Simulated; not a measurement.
# V2O8Cs4Na2, BLYP: a self-consistent calculation at fixed positions

Program: an electronic-structure code (development build), plane waves with its own PAW datasets. The cell is strained, with displaced atoms. It was generated, and needn't be a real material.

## Input

Lengths are in Å, energies in eV and positions fractional. Keys for the starting density, mixing and convergence are left out.

```yaml
crystal:
  lattice:
    - [8.567535, -0.035082, -0.009892]
    - [-0.026093, 6.401857, 0.001998]
    - [-0.298278, 0.003156, 6.34194]
  atoms:
    - { symbol: V, position: [0.246737, 0.256687, 0.294586] }
    - { symbol: V, position: [0.766065, 0.748537, 0.717361] }
    - { symbol: O, position: [0.443734, 0.246756, 0.300503] }
    - { symbol: O, position: [0.544445, 0.761601, 0.699832] }
    - { symbol: Cs, position: [0.50449, 0.242904, 0.802735] }
    - { symbol: Cs, position: [0.49757, 0.74102, 0.186797] }
    - { symbol: O, position: [0.17156, 0.257917, 0.557048] }
    - { symbol: O, position: [0.827785, 0.752822, 0.449051] }
    - { symbol: Na, position: [0.031317, 0.258938, 0.865612] }
    - { symbol: Na, position: [0.966971, 0.751034, 0.13499] }
    - { symbol: O, position: [0.823243, 0.514976, 0.858554] }
    - { symbol: O, position: [0.171115, 0.027853, 0.132929] }
    - { symbol: O, position: [0.16581, 0.480969, 0.16477] }
    - { symbol: O, position: [0.818982, 0.966876, 0.851179] }
    - { symbol: Cs, position: [0.81702, 0.26301, 0.349121] }
    - { symbol: Cs, position: [0.189011, 0.749605, 0.654446] }
kpoints:
  mp_grid: { grid: [2, 3, 3], shift: [0.5, 0.5, 0.0] }
magnetization:
  spin_polarized: true
scf:
  occupations: { method: cold, width: 0.0859 }
hamiltonian:
  pseudopotentials: { kind: paw }
  xc: blyp
total_charge: -1
basis:
  ecutwfc: 420
```

## Result

- Free energy: -36137.4463 eV per cell, -2258.5904 eV per atom (its zero depends on the PAW datasets)
- Energy extrapolated to zero smearing: -36137.4415 eV per cell
- Valence electrons: 129
- k-points at the start of the run: 9
- Spin: collinear
- Total spin moment of the cell: about -1.0 μB

Electrons near each atom are the smooth valence density's integral over a sphere (radii in Å: V 1.40, O 0.95, Cs 1.40, Na 1.40). The spheres may overlap, only waves up to 11 Å⁻¹ are summed, and the values aren't ionic charges. The spin moments are the program's own, from other spheres that don't overlap.

| Atom | Electrons | Spin moment, μB |
|---|---|---|
| V 1 | 14.03 | -0.32 |
| V 2 | 13.99 | -0.34 |
| O 3 | 5.71 | 0.01 |
| O 4 | 5.59 | 0.00 |
| Cs 5 | 6.71 | 0.00 |
| Cs 6 | 6.71 | 0.00 |
| O 7 | 5.64 | 0.00 |
| O 8 | 5.64 | 0.00 |
| Na 9 | 8.31 | 0.00 |
| Na 10 | 8.32 | 0.00 |
| O 11 | 5.64 | 0.00 |
| O 12 | 5.60 | -0.01 |
| O 13 | 5.65 | 0.00 |
| O 14 | 5.71 | 0.01 |
| Cs 15 | 6.70 | 0.00 |
| Cs 16 | 6.70 | 0.00 |

Long-wave Fourier components of the smooth valence density, as its integral over the cell times exp(-iG·r), in electrons:

| h k l | d, Å | Re | Im |
|---|---|---|---|
| 1 0 0 | 8.557 | 14.1 | -0.08 |
| 0 1 0 | 6.402 | -1.42 | 0.15 |
| 0 0 1 | 6.342 | 1.80 | 0.55 |
| 1 0 -1 | 5.217 | 33.3 | 1.39 |
| 1 -1 0 | 5.146 | 28.4 | -0.07 |
| 1 1 0 | 5.106 | -31.3 | 0.66 |
| 1 0 1 | 4.982 | -17.9 | 1.07 |
| 0 1 1 | 4.507 | -15.7 | 2.74 |
| 0 1 -1 | 4.504 | 17.1 | -0.61 |
| 2 0 0 | 4.279 | -12.5 | 1.59 |
| 1 -1 -1 | 4.055 | 1.86 | 0.05 |
| 1 1 -1 | 4.033 | -2.08 | -1.12 |
| 1 -1 1 | 3.940 | -13.6 | -1.60 |
| 1 1 1 | 3.923 | 14.8 | -1.90 |

This state isn't known to be the ground state.
